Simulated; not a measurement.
# Pb3Pu, r2SCAN: a self-consistent calculation at fixed positions

Program: an electronic-structure code (development build), plane waves with its own PAW datasets. The cell matches entry 1537741 of the Crystallography Open Database, at 1.014 times its volume per atom.

## Input

Lengths are in Å, energies in eV and positions fractional. Keys for the starting density, mixing and convergence are left out.

```yaml
crystal:
  lattice:
    - [4.830515, 0.0, 0.0]
    - [0.0, 4.830515, 0.0]
    - [0.0, 0.0, 4.830515]
  atoms:
    - { symbol: Pb, position: [0.0, 0.5, 0.5] }
    - { symbol: Pb, position: [0.5, 0.0, 0.5] }
    - { symbol: Pb, position: [0.5, 0.5, 0.0] }
    - { symbol: Pu, position: [0.0, 0.0, 0.0] }
kpoints:
  mp_grid: { grid: [4, 4, 4], shift: [0.0, 0.0, 0.0] }
magnetization:
  spin_polarized: false
scf:
  occupations: { method: fermi_dirac, width: 0.0234 }
  lower_state_search: standard
hamiltonian:
  pseudopotentials: { kind: paw }
  xc: r2scan
basis:
  ecutwfc: 500
```

## Result

- Free energy: -50839.1945 eV per cell, -12709.7986 eV per atom (its zero depends on the PAW datasets)
- Energy extrapolated to zero smearing: -50839.1906 eV per cell
- Valence electrons: 58
- k-points at the start of the run: 10
- Spin: not polarised

Electrons near each atom are the smooth valence density's integral over a sphere (radii in Å: Pb 1.40, Pu 1.40). The spheres may overlap, only waves up to 11 Å⁻¹ are summed, and the values aren't ionic charges.

| Atom | Electrons |
|---|---|
| Pb 1 | 12.09 |
| Pb 2 | 12.09 |
| Pb 3 | 12.09 |
| Pu 4 | 13.19 |

Long-wave Fourier components of the smooth valence density, as the integral over the cell of the density times exp(-iG·r), in electrons:

| h k l | d, Å | Re | Im |
|---|---|---|---|
| 0 0 1 | 4.830 | 0.79 | 0.00 |
| 0 1 0 | 4.830 | 0.79 | 0.00 |
| 1 0 0 | 4.830 | 0.79 | 0.00 |
| 0 1 1 | 3.416 | 0.05 | 0.00 |
| 0 1 -1 | 3.416 | 0.05 | 0.00 |
| 1 0 1 | 3.416 | 0.05 | 0.00 |
| 1 0 -1 | 3.416 | 0.05 | 0.00 |
| 1 1 0 | 3.416 | 0.05 | 0.00 |
| 1 -1 0 | 3.416 | 0.05 | 0.00 |
| 1 1 1 | 2.789 | 27.4 | 0.00 |
| 1 1 -1 | 2.789 | 27.4 | 0.00 |
| 1 -1 1 | 2.789 | 27.4 | 0.00 |
| 1 -1 -1 | 2.789 | 27.4 | 0.00 |
| 0 0 2 | 2.415 | 22.5 | 0.00 |

This state isn't known to be the ground state.
